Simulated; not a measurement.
# Ce2Cd2Cs2Se6, r2SCAN: a self-consistent calculation at fixed positions

Program: an electronic-structure code (development build), plane waves with its own PAW datasets. The cell matches entry 4313789 of the Crystallography Open Database, at 1.006 times its volume per atom.

## Input

Lengths are in Å, energies in eV and positions fractional. Keys for the starting density, mixing and convergence are left out.

```yaml
crystal:
  lattice:
    - [2.19820539, 7.89336219, 0.0]
    - [2.19820539, -7.89336219, 0.0]
    - [0.0, 0.0, -11.44471395]
  atoms:
    - { symbol: Ce, position: [0.0, 0.0, 0.0] }
    - { symbol: Ce, position: [0.0, 0.0, 0.5] }
    - { symbol: Cd, position: [0.45987, 0.54013, 0.75] }
    - { symbol: Cd, position: [0.54013, 0.45987, 0.25] }
    - { symbol: Cs, position: [0.74216, 0.25784, 0.75] }
    - { symbol: Cs, position: [0.25784, 0.74216, 0.25] }
    - { symbol: Se, position: [0.06045, 0.93955, 0.75] }
    - { symbol: Se, position: [0.93955, 0.06045, 0.25] }
    - { symbol: Se, position: [0.37639, 0.62361, 0.94648] }
    - { symbol: Se, position: [0.62361, 0.37639, 0.44648] }
    - { symbol: Se, position: [0.62361, 0.37639, 0.05352] }
    - { symbol: Se, position: [0.37639, 0.62361, 0.55352] }
kpoints:
  mp_grid: { grid: [4, 4, 2], shift: [0.5, 0.5, 0.5] }
magnetization:
  spin_polarized: false
scf:
  occupations: { method: fermi_dirac }
  lower_state_search: standard
hamiltonian:
  pseudopotentials: { kind: paw }
  xc: r2scan
basis:
  ecutwfc: 500
```

## Result

- Free energy: -73974.8911 eV per cell, -6164.5743 eV per atom (its zero depends on the PAW datasets)
- Energy extrapolated to zero smearing: -73974.6296 eV per cell
- Valence electrons: 178
- k-points at the start of the run: 6
- Spin: not polarised

Electrons near each atom are the smooth valence density's integral over a sphere (radii in Å: Ce 1.40, Cd 1.40, Cs 1.40, Se 1.40). The spheres may overlap, only waves up to 11 Å⁻¹ are summed, and the values aren't ionic charges.

| Atom | Electrons |
|---|---|
| Ce 1 | 9.25 |
| Ce 2 | 9.25 |
| Cd 3 | 18.78 |
| Cd 4 | 18.78 |
| Cs 5 | 6.69 |
| Cs 6 | 6.69 |
| Se 7 | 15.13 |
| Se 8 | 15.13 |
| Se 9 | 15.09 |
| Se 10 | 15.09 |
| Se 11 | 15.09 |
| Se 12 | 15.09 |

Long-wave Fourier components of the smooth valence density, as its integral over the cell times exp(-iG·r), in electrons:

| h k l | d, Å | Re | Im |
|---|---|---|---|
| 1 -1 0 | 7.893 | 61.0 | 0.00 |
| 1 -1 1 | 6.498 | -15.3 | 0.00 |
| 1 -1 -1 | 6.498 | 15.3 | 0.00 |
| 0 0 2 | 5.722 | -13.9 | 0.00 |
| 1 -1 2 | 4.633 | -21.9 | 0.00 |
| 1 -1 -2 | 4.633 | -21.9 | 0.00 |
| 0 1 0 | 4.235 | -30.6 | 0.00 |
| 1 0 0 | 4.235 | -30.6 | 0.00 |
| 0 1 1 | 3.972 | -19.8 | 0.00 |
| 0 1 -1 | 3.972 | 19.8 | 0.00 |
| 1 0 1 | 3.972 | 19.8 | 0.00 |
| 1 0 -1 | 3.972 | -19.8 | 0.00 |
| 2 -2 0 | 3.947 | -10.8 | 0.00 |
| 2 -2 1 | 3.731 | -3.19 | 0.00 |

This state isn't known to be the ground state.
